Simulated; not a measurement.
# O8Lu2V2, PBE with spin-orbit coupling: a self-consistent calculation at fixed positions

Program: an electronic-structure code (development build), plane waves with its own PAW datasets. The cell is strained, with displaced atoms. It was generated, and needn't be a real material.

## Input

Lengths are in Å, energies in eV and positions fractional. Keys for the starting density, mixing and convergence are left out.

```yaml
crystal:
  lattice:
    - [-3.66696483, 3.59873315, 3.27860702]
    - [3.618556, -3.56493101, 3.18550543]
    - [3.61779272, 3.5157589, -3.24032705]
  atoms:
    - { symbol: O, position: [0.5393639, 0.34598406, 0.18767941] }
    - { symbol: O, position: [0.096917, 0.41792893, 0.30347423] }
    - { symbol: O, position: [0.16232325, 0.35081681, 0.8172087] }
    - { symbol: O, position: [0.10172046, 0.79043237, 0.69004422] }
    - { symbol: O, position: [0.21532007, 0.90336938, 0.31283443] }
    - { symbol: O, position: [0.64242513, 0.45002944, 0.80062762] }
    - { symbol: O, position: [0.59195601, 0.90700197, 0.70128271] }
    - { symbol: O, position: [0.64812196, 0.83686816, 0.19254108] }
    - { symbol: Lu, position: [0.00702041, 0.00554545, 0.99699899] }
    - { symbol: Lu, position: [0.74992375, 0.24296415, 0.4962239] }
    - { symbol: V, position: [0.49639079, 0.50192776, 0.99956178] }
    - { symbol: V, position: [0.24475515, 0.74839716, 0.48945915] }
kpoints:
  mp_grid: { grid: [4, 4, 4], shift: [0.5, 0.5, 0.5] }
magnetization:
  noncollinear: true
  spin_orbit: true
scf:
  occupations: { method: fermi_dirac }
hamiltonian:
  pseudopotentials: { kind: paw_fr }
  xc: pbe
basis:
  ecutwfc: 420
```

## Result

- Free energy: -39877.9085 eV per cell, -3323.1590 eV per atom (its zero depends on the PAW datasets)
- Energy extrapolated to zero smearing: -39877.9085 eV per cell
- Valence electrons: 124
- k-points at the start of the run: 32
- Spin: spinor wavefunctions, with every site's spin moment under 0.01 μB

Electrons near each atom are the smooth valence density's integral over a sphere (radii in Å: O 0.95, Lu 1.40, V 1.40). The spheres may overlap, only waves up to 11 Å⁻¹ are summed, and the values aren't ionic charges.

| Atom | Electrons |
|---|---|
| O 1 | 5.75 |
| O 2 | 5.80 |
| O 3 | 5.80 |
| O 4 | 5.72 |
| O 5 | 5.83 |
| O 6 | 5.69 |
| O 7 | 5.72 |
| O 8 | 5.78 |
| Lu 9 | 22.70 |
| Lu 10 | 22.70 |
| V 11 | 15.42 |
| V 12 | 15.57 |

Long-wave Fourier components of the smooth valence density, as its integral over the cell times exp(-iG·r), in electrons:

| h k l | d, Å | Re | Im |
|---|---|---|---|
| 1 -1 0 | 5.107 | -0.71 | 0.53 |
| 0 0 1 | 5.038 | 0.43 | -0.59 |
| 1 0 -1 | 4.856 | 7.18 | -8.78 |
| 1 0 0 | 4.809 | 7.03 | 5.90 |
| 0 1 0 | 4.785 | 8.17 | -8.16 |
| 0 1 -1 | 4.759 | 5.85 | 5.54 |
| 1 -1 -1 | 3.618 | 60.9 | -1.18 |
| 1 -1 1 | 3.557 | 60.8 | 2.00 |
| 1 1 -1 | 3.232 | -0.10 | -2.20 |
| 2 -1 -1 | 2.920 | 3.89 | 0.69 |
| 2 -1 0 | 2.893 | 1.35 | -3.96 |
| 1 0 -2 | 2.883 | 3.36 | 1.15 |
| 1 -2 0 | 2.877 | 2.07 | -2.95 |
| 0 1 1 | 2.863 | 2.84 | 2.76 |

This state isn't known to be the ground state.
